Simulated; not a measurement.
# Mn2S4Br4, a composed functional: a self-consistent calculation at fixed positions

Program: an electronic-structure code (development build), plane waves with its own PAW datasets. The cell is a known structure type with other elements put in, at an estimated volume. It was generated, and needn't be a real material.

## Input

Lengths are in Å, energies in eV and positions fractional. Keys for the starting density, mixing and convergence are left out.

```yaml
crystal:
  lattice:
    - [0.0, 0.0, 5.944806]
    - [7.033853, 0.0, 0.0]
    - [3.516926, 6.386449, -2.972403]
  atoms:
    - { symbol: Mn, position: [0.25, 0.0, 0.0] }
    - { symbol: Mn, position: [0.75, 0.0, 0.0] }
    - { symbol: S, position: [0.9047, 0.2732, 0.8094] }
    - { symbol: S, position: [0.0953, 0.7268, 0.1906] }
    - { symbol: S, position: [0.5953, 0.0826, 0.1906] }
    - { symbol: S, position: [0.4047, 0.9174, 0.8094] }
    - { symbol: Br, position: [0.1504, 0.1924, 0.3008] }
    - { symbol: Br, position: [0.8496, 0.8076, 0.6992] }
    - { symbol: Br, position: [0.3496, 0.4932, 0.6992] }
    - { symbol: Br, position: [0.6504, 0.5068, 0.3008] }
kpoints:
  mp_grid: { grid: [4, 3, 3], shift: [0.5, 0.0, 0.0] }
magnetization:
  spin_polarized: false
scf:
  occupations: { method: fermi_dirac, width: 0.0103 }
  lower_state_search: "off"
hamiltonian:
  pseudopotentials: { kind: paw }
  xc: { exchange: { slater: 0.43, pbe: 0.57 }, correlation: pbe }
basis:
  ecutwfc: 420
```

## Result

- Free energy: -22157.2598 eV per cell, -2215.7260 eV per atom (its zero depends on the PAW datasets)
- Energy extrapolated to zero smearing: -22157.2566 eV per cell
- Valence electrons: 82
- k-points at the start of the run: 12
- Spin: not polarised

Electrons near each atom are the smooth valence density's integral over a sphere (radii in Å: Mn 1.40, S 1.32, Br 1.40). The spheres may overlap, only waves up to 11 Å⁻¹ are summed, and the values aren't ionic charges.

| Atom | Electrons |
|---|---|
| Mn 1 | 14.59 |
| Mn 2 | 14.59 |
| S 3 | 5.05 |
| S 4 | 5.05 |
| S 5 | 5.05 |
| S 6 | 5.05 |
| Br 7 | 5.80 |
| Br 8 | 5.80 |
| Br 9 | 5.80 |
| Br 10 | 5.80 |

Long-wave Fourier components of the smooth valence density, as its integral over the cell times exp(-iG·r), in electrons:

| h k l | d, Å | Re | Im |
|---|---|---|---|
| 0 0 1 | 6.386 | 27.0 | 0.00 |
| 0 1 0 | 6.161 | 26.6 | 0.00 |
| 0 1 1 | 6.161 | 26.6 | 0.00 |
| 1 1 1 | 3.700 | -1.07 | 0.00 |
| 1 1 -1 | 3.700 | 1.07 | 0.00 |
| 1 -1 0 | 3.700 | 1.07 | 0.00 |
| 1 -1 -2 | 3.700 | -1.07 | 0.00 |
| 0 1 2 | 3.642 | 29.4 | 0.00 |
| 0 1 -1 | 3.642 | 29.4 | 0.00 |
| 0 2 1 | 3.517 | 9.17 | 0.00 |
| 0 0 2 | 3.193 | 3.36 | 0.00 |
| 0 2 0 | 3.081 | 20.2 | 0.00 |
| 0 2 2 | 3.081 | 20.2 | 0.00 |
| 2 0 -1 | 2.972 | 0.15 | 0.00 |

This state isn't known to be the ground state.
